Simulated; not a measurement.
# PbI2, PBE with spin-orbit coupling: a self-consistent calculation at fixed positions

Program: an electronic-structure code (development build), plane waves with its own PAW datasets. The cell matches entry 1010062 of the Crystallography Open Database, at 0.983 times its volume per atom.

## Input

Lengths are in Å, energies in eV and positions fractional. Keys for the starting density, mixing and convergence are left out.

```yaml
crystal:
  lattice:
    - [4.563746, 0.0, 0.0]
    - [-2.281873, 3.952323, 0.0]
    - [0.0, 0.0, 6.74122]
  atoms:
    - { symbol: Pb, position: [0.0, 0.0, 0.0] }
    - { symbol: I, position: [0.3333, 0.6667, 0.2] }
    - { symbol: I, position: [0.6667, 0.3333, 0.8] }
kpoints:
  mp_grid: { grid: [5, 5, 3], shift: [0.0, 0.0, 0.5] }
magnetization:
  noncollinear: true
  spin_orbit: true
scf:
  occupations: { method: fermi_dirac }
hamiltonian:
  pseudopotentials: { kind: paw_fr }
  xc: pbe
basis:
  ecutwfc: 420
```

## Result

- Free energy: -26977.4574 eV per cell, -8992.4858 eV per atom (its zero depends on the PAW datasets)
- Energy extrapolated to zero smearing: -26977.4572 eV per cell
- Valence electrons: 48
- k-points at the start of the run: 24
- Spin: spinor wavefunctions, with every site's spin moment under 0.01 μB

Electrons near each atom are the smooth valence density's integral over a sphere (radii in Å: Pb 1.40, I 1.40). The spheres may overlap, only waves up to 11 Å⁻¹ are summed, and the values aren't ionic charges.

| Atom | Electrons |
|---|---|
| Pb 1 | 12.07 |
| I 2 | 15.19 |
| I 3 | 15.19 |

Long-wave Fourier components of the smooth valence density, as its integral over the cell times exp(-iG·r), in electrons:

| h k l | d, Å | Re | Im |
|---|---|---|---|
| 0 0 1 | 6.741 | 21.3 | 0.00 |
| 0 1 0 | 3.952 | -2.98 | 0.00 |
| 1 0 0 | 3.952 | -2.98 | 0.00 |
| 1 -1 0 | 3.952 | -2.99 | 0.00 |
| 0 1 1 | 3.409 | 23.4 | 0.00 |
| 0 1 -1 | 3.409 | -13.5 | 0.00 |
| 1 0 1 | 3.409 | -13.5 | 0.00 |
| 1 0 -1 | 3.409 | 23.4 | 0.00 |
| 1 -1 1 | 3.409 | 23.4 | 0.00 |
| 1 -1 -1 | 3.409 | -13.5 | 0.00 |
| 0 0 2 | 3.371 | -9.51 | 0.00 |
| 0 1 2 | 2.565 | 22.2 | 0.00 |
| 0 1 -2 | 2.565 | 4.38 | 0.00 |
| 1 0 2 | 2.565 | 4.38 | 0.00 |

This state isn't known to be the ground state.
